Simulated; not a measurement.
# Se4Cu2Al2, a composed functional: a self-consistent calculation at fixed positions

Program: an electronic-structure code (development build), plane waves with its own PAW datasets. The cell matches entry 1542202 of the Crystallography Open Database, at 0.989 times its volume per atom.

## Input

Lengths are in Å, energies in eV and positions fractional. Keys for the starting density, mixing and convergence are left out.

```yaml
crystal:
  lattice:
    - [0.0, 5.59712, 0.0]
    - [5.59712, 0.0, 0.0]
    - [2.79856, 2.79856, -5.441672]
  atoms:
    - { symbol: Se, position: [0.375, 0.385, 0.75] }
    - { symbol: Se, position: [0.615, 0.125, 0.25] }
    - { symbol: Se, position: [0.875, 0.865, 0.75] }
    - { symbol: Se, position: [0.135, 0.625, 0.25] }
    - { symbol: Cu, position: [0.0, 0.0, 0.0] }
    - { symbol: Cu, position: [0.75, 0.25, 0.5] }
    - { symbol: Al, position: [0.5, 0.5, 0.0] }
    - { symbol: Al, position: [0.25, 0.75, 0.5] }
kpoints:
  mp_grid: { grid: [4, 4, 4], shift: [0.0, 0.0, 0.0] }
magnetization:
  spin_polarized: false
scf:
  occupations: { method: tetrahedron }
  lower_state_search: "off"
hamiltonian:
  pseudopotentials: { kind: paw }
  xc:
    exchange: { pbe: { weight: 1.0, kappa: 0.764, mu: 0.1506 } }
    correlation: { pbe: { weight: 1.0, beta: 0.0892 } }
basis:
  ecutwfc: 420
```

## Result

- Free energy: -35945.2387 eV per cell, -4493.1548 eV per atom (its zero depends on the PAW datasets)
- Valence electrons: 108
- k-points at the start of the run: 13
- Spin: not polarised

Electrons near each atom are the smooth valence density's integral over a sphere (radii in Å: Se 1.40, Cu 1.40, Al 1.40). The spheres may overlap, only waves up to 11 Å⁻¹ are summed, and the values aren't ionic charges.

| Atom | Electrons |
|---|---|
| Se 1 | 15.22 |
| Se 2 | 15.22 |
| Se 3 | 15.22 |
| Se 4 | 15.22 |
| Cu 5 | 18.54 |
| Cu 6 | 18.54 |
| Al 7 | 2.34 |
| Al 8 | 2.34 |

Long-wave Fourier components of the smooth valence density, as its integral over the cell times exp(-iG·r), in electrons:

| h k l | d, Å | Re | Im |
|---|---|---|---|
| 0 1 0 | 4.978 | 14.3 | -14.3 |
| 0 1 1 | 4.978 | 14.3 | 14.3 |
| 1 0 0 | 4.978 | 14.3 | 14.3 |
| 1 0 1 | 4.978 | 14.3 | -14.3 |
| 1 1 0 | 3.201 | 31.1 | 45.3 |
| 1 1 2 | 3.201 | 31.1 | -45.3 |
| 1 -1 1 | 3.201 | 31.1 | 45.3 |
| 1 -1 -1 | 3.201 | 31.1 | -45.3 |
| 0 1 2 | 3.044 | 15.2 | -15.2 |
| 0 1 -1 | 3.044 | 15.2 | 15.2 |
| 1 0 2 | 3.044 | 15.2 | 15.2 |
| 1 0 -1 | 3.044 | 15.2 | -15.2 |
| 0 2 1 | 2.799 | -12.5 | 0.00 |
| 2 0 1 | 2.799 | -12.5 | 0.00 |

This state isn't known to be the ground state.
